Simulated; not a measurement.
# K2H8Al2, PBE: a self-consistent calculation at fixed positions

Program: an electronic-structure code (development build), plane waves with its own PAW datasets. The cell is strained, with displaced atoms. It was generated, and needn't be a real material.

## Input

Lengths are in Å, energies in eV and positions fractional. Keys for the starting density, mixing and convergence are left out.

```yaml
crystal:
  lattice:
    - [0.007684, 5.310635, -0.00308]
    - [5.302537, 0.007684, -5.5e-05]
    - [2.655174, 2.662742, -6.154889]
  atoms:
    - { symbol: K, position: [0.42166, 0.13306, 0.743123] }
    - { symbol: K, position: [0.579003, 0.877136, 0.246171] }
    - { symbol: H, position: [0.855012, 0.829226, 0.946061] }
    - { symbol: H, position: [0.289569, 0.196713, 0.414815] }
    - { symbol: H, position: [0.690483, 0.294847, 0.906002] }
    - { symbol: H, position: [0.767833, 0.422547, 0.396729] }
    - { symbol: H, position: [0.107803, 0.219836, 0.077898] }
    - { symbol: H, position: [0.72376, 0.783664, 0.583022] }
    - { symbol: H, position: [0.278749, 0.69856, 0.088935] }
    - { symbol: H, position: [0.217635, 0.621382, 0.596564] }
    - { symbol: Al, position: [0.875242, 0.628863, 0.767284] }
    - { symbol: Al, position: [0.12861, 0.376189, 0.244477] }
kpoints:
  mp_grid: { grid: [4, 4, 3], shift: [0.5, 0.0, 0.5] }
magnetization:
  spin_polarized: false
scf:
  occupations: { method: fermi_dirac }
  lower_state_search: "off"
hamiltonian:
  pseudopotentials: { kind: paw }
  xc: pbe
basis:
  ecutwfc: 420
```

## Result

- Free energy: -4278.5199 eV per cell, -356.5433 eV per atom (its zero depends on the PAW datasets)
- Energy extrapolated to zero smearing: -4278.5199 eV per cell
- Valence electrons: 32
- k-points at the start of the run: 24
- Spin: not polarised

Electrons near each atom are the smooth valence density's integral over a sphere (radii in Å: K 1.40, H 0.66, Al 1.40). The spheres may overlap, only waves up to 11 Å⁻¹ are summed, and the values aren't ionic charges.

| Atom | Electrons |
|---|---|
| K 1 | 7.86 |
| K 2 | 7.88 |
| H 3 | 0.62 |
| H 4 | 0.65 |
| H 5 | 0.66 |
| H 6 | 0.63 |
| H 7 | 0.66 |
| H 8 | 0.65 |
| H 9 | 0.69 |
| H 10 | 0.65 |
| Al 11 | 2.03 |
| Al 12 | 2.16 |

Long-wave Fourier components of the smooth valence density, as its integral over the cell times exp(-iG·r), in electrons:

| h k l | d, Å | Re | Im |
|---|---|---|---|
| 0 0 1 | 6.153 | 0.27 | -0.18 |
| 1 0 1 | 4.878 | 4.13 | 0.20 |
| 1 0 0 | 4.874 | -9.28 | 0.17 |
| 0 1 1 | 4.870 | 7.12 | 0.03 |
| 0 1 0 | 4.870 | 6.43 | -0.13 |
| 1 1 1 | 3.758 | -3.61 | 0.51 |
| 1 -1 0 | 3.747 | -2.81 | -0.17 |
| 1 0 2 | 3.248 | 6.54 | 0.31 |
| 0 1 2 | 3.245 | -4.33 | 0.06 |
| 1 0 -1 | 3.245 | -2.21 | 0.43 |
| 0 1 -1 | 3.245 | -5.16 | 0.19 |
| 1 1 2 | 3.208 | 11.5 | 0.55 |
| 1 1 0 | 3.206 | -11.3 | 0.49 |
| 1 -1 1 | 3.201 | 11.0 | 1.14 |

This state isn't known to be the ground state.
